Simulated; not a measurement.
# La2Te4, HSE06: a self-consistent calculation at fixed positions

Program: an electronic-structure code (development build), plane waves with its own PAW datasets. The cell is a known structure type with other elements put in, at an estimated volume. It was generated, and needn't be a real material.

## Input

Lengths are in Å, energies in eV and positions fractional. Keys for the starting density, mixing and convergence are left out.

```yaml
crystal:
  lattice:
    - [6.826386, 0.0, 0.0]
    - [0.0, 6.826386, 0.0]
    - [0.0, 0.0, 4.637063]
  atoms:
    - { symbol: La, position: [0.0, 0.0, 0.0] }
    - { symbol: La, position: [0.5, 0.5, 0.5] }
    - { symbol: Te, position: [0.3053, 0.3053, 0.0] }
    - { symbol: Te, position: [0.1947, 0.8053, 0.5] }
    - { symbol: Te, position: [0.6947, 0.6947, 0.0] }
    - { symbol: Te, position: [0.8053, 0.1947, 0.5] }
kpoints:
  mp_grid: { grid: [2, 2, 2], shift: [0, 0, 0] }
magnetization:
  spin_polarized: false
scf:
  occupations: { method: fermi_dirac }
hamiltonian:
  pseudopotentials: { kind: paw }
  xc: hse06
basis:
  ecutwfc: 420
```

## Result

The hybrid ran on the mesh above. Its free energy and density were then corrected to a 3×3×4 mesh, by adding the change that a PBE run showed between the two meshes.

- Free energy: -40451.4480 eV per cell, -6741.9080 eV per atom (its zero depends on the PAW datasets)
- Valence electrons: 86
- k-points at the start of the run: 6
- Spin: not polarised

Electrons near each atom are the smooth valence density's integral over a sphere (radii in Å: La 1.40, Te 1.40). The spheres may overlap, only waves up to 11 Å⁻¹ are summed, and the values aren't ionic charges.

| Atom | Electrons |
|---|---|
| La 1 | 8.32 |
| La 2 | 8.32 |
| Te 3 | 14.23 |
| Te 4 | 14.23 |
| Te 5 | 14.23 |
| Te 6 | 14.23 |

Long-wave Fourier components of the smooth valence density, as its integral over the cell times exp(-iG·r), in electrons:

| h k l | d, Å | Re | Im |
|---|---|---|---|
| 1 1 0 | 4.827 | 19.9 | 0.00 |
| 1 -1 0 | 4.827 | 19.9 | 0.00 |
| 0 1 1 | 3.836 | -4.23 | 0.00 |
| 0 1 -1 | 3.836 | -4.23 | 0.00 |
| 1 0 1 | 3.836 | -4.23 | 0.00 |
| 1 0 -1 | 3.836 | -4.23 | 0.00 |
| 0 2 0 | 3.413 | -22.3 | 0.00 |
| 2 0 0 | 3.413 | -22.3 | 0.00 |
| 1 1 1 | 3.344 | -36.3 | 0.00 |
| 1 1 -1 | 3.344 | -36.3 | 0.00 |
| 1 -1 1 | 3.344 | 36.3 | 0.00 |
| 1 -1 -1 | 3.344 | 36.3 | 0.00 |
| 1 2 0 | 3.053 | 23.0 | 0.00 |
| 1 -2 0 | 3.053 | -23.0 | 0.00 |

This state isn't known to be the ground state.
